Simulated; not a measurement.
# Cl2Gd2C, BLYP +U with spin-orbit coupling: a self-consistent calculation at fixed positions

Program: an electronic-structure code (development build), plane waves with its own PAW datasets. The cell is strained, with displaced atoms. It was generated, and needn't be a real material.

## Input

Lengths are in Å, energies in eV and positions fractional. Keys for the starting density, mixing and convergence are left out.

```yaml
crystal:
  lattice:
    - [1.799847, 3.257927, -0.010184]
    - [-1.864065, 3.295003, -0.022038]
    - [0.029796, -0.046761, 9.387348]
  atoms:
    - { symbol: Cl, position: [0.296895, 0.336504, 0.841433] }
    - { symbol: Cl, position: [0.673346, 0.679683, 0.150773] }
    - { symbol: Gd, position: [0.322515, 0.305706, 0.368942], spin: 7, spin_axis: [0.48356, 0.8753, -0.00274] }
    - { symbol: Gd, position: [0.671273, 0.658369, 0.636436], spin: 7, spin_axis: [0.48356, 0.8753, -0.00274] }
    - { symbol: C, position: [0.983161, 0.016141, 0.497672] }
kpoints:
  mp_grid: { grid: [6, 6, 2], shift: [0.0, 0.0, 0.5] }
magnetization:
  noncollinear: true
  spin_orbit: true
scf:
  occupations: { method: fermi_dirac, width: 0.0574 }
hamiltonian:
  pseudopotentials: { kind: paw_fr }
  xc: blyp
  hubbard:
    projectors: all-electron-ortho-atomic
    sites: [{ species: Gd, l: f, u_eff: 4.56 }]
basis:
  ecutwfc: 420
```

## Result

- Free energy: -21154.9528 eV per cell, -4230.9906 eV per atom (its zero depends on the PAW datasets)
- Energy extrapolated to zero smearing: -21154.9525 eV per cell
- Valence electrons: 54
- k-points at the start of the run: 72
- Spin: spinor wavefunctions
- Total spin moment of the cell: about (6.5, 12.3, -0.1) μB

Electrons near each atom are the smooth valence density's integral over a sphere (radii in Å: Cl 1.28, Gd 1.40, C 1.06). The spheres may overlap, only waves up to 11 Å⁻¹ are summed, and the values aren't ionic charges. The spin moments are the program's own, under a smooth weight round each atom that overlaps its neighbours', so an atom can show some of a neighbour's spin and they needn't add up to the total.

| Atom | Electrons | Spin moment (x, y, z), μB |
|---|---|---|
| Cl 1 | 6.22 | 0.00, -0.01, 0.00 |
| Cl 2 | 6.20 | -0.01, -0.01, 0.00 |
| Gd 3 | 15.79 | 3.10, 5.89, -0.02 |
| Gd 4 | 15.77 | 3.11, 5.89, -0.02 |
| C 5 | 3.81 | 0.00, 0.00, 0.00 |

Eigenvalues of the Hubbard occupation matrices (spin and orbital together):

- Gd 3 4f: 0.00 0.00 0.00 0.01 0.01 0.01 0.01 1.00 1.00 1.00 1.00 1.00 1.00 1.00
- Gd 4 4f: 0.00 0.00 0.00 0.01 0.01 0.01 0.01 1.00 1.00 1.00 1.00 1.00 1.00 1.00

Long-wave Fourier components of the smooth valence density, as its integral over the cell times exp(-iG·r), in electrons:

| h k l | d, Å | Re | Im |
|---|---|---|---|
| 0 0 1 | 9.387 | -18.7 | 0.48 |
| 0 0 2 | 4.693 | -3.32 | -0.03 |
| 1 1 0 | 3.276 | -15.3 | -1.96 |
| 0 1 0 | 3.225 | -10.7 | -1.24 |
| 1 0 0 | 3.171 | -10.1 | -0.16 |
| 0 0 3 | 3.129 | 7.47 | -1.56 |
| 1 1 -1 | 3.102 | -4.89 | -0.56 |
| 1 1 1 | 3.083 | 11.2 | 1.91 |
| 0 1 -1 | 3.060 | 10.4 | 3.52 |
| 0 1 1 | 3.040 | -6.92 | -0.56 |
| 1 0 1 | 3.005 | -6.05 | 0.13 |
| 1 0 -1 | 3.003 | 10.7 | 0.02 |
| 1 1 -2 | 2.699 | 24.2 | 2.59 |
| 1 1 2 | 2.674 | -14.3 | -1.54 |

This state isn't known to be the ground state.
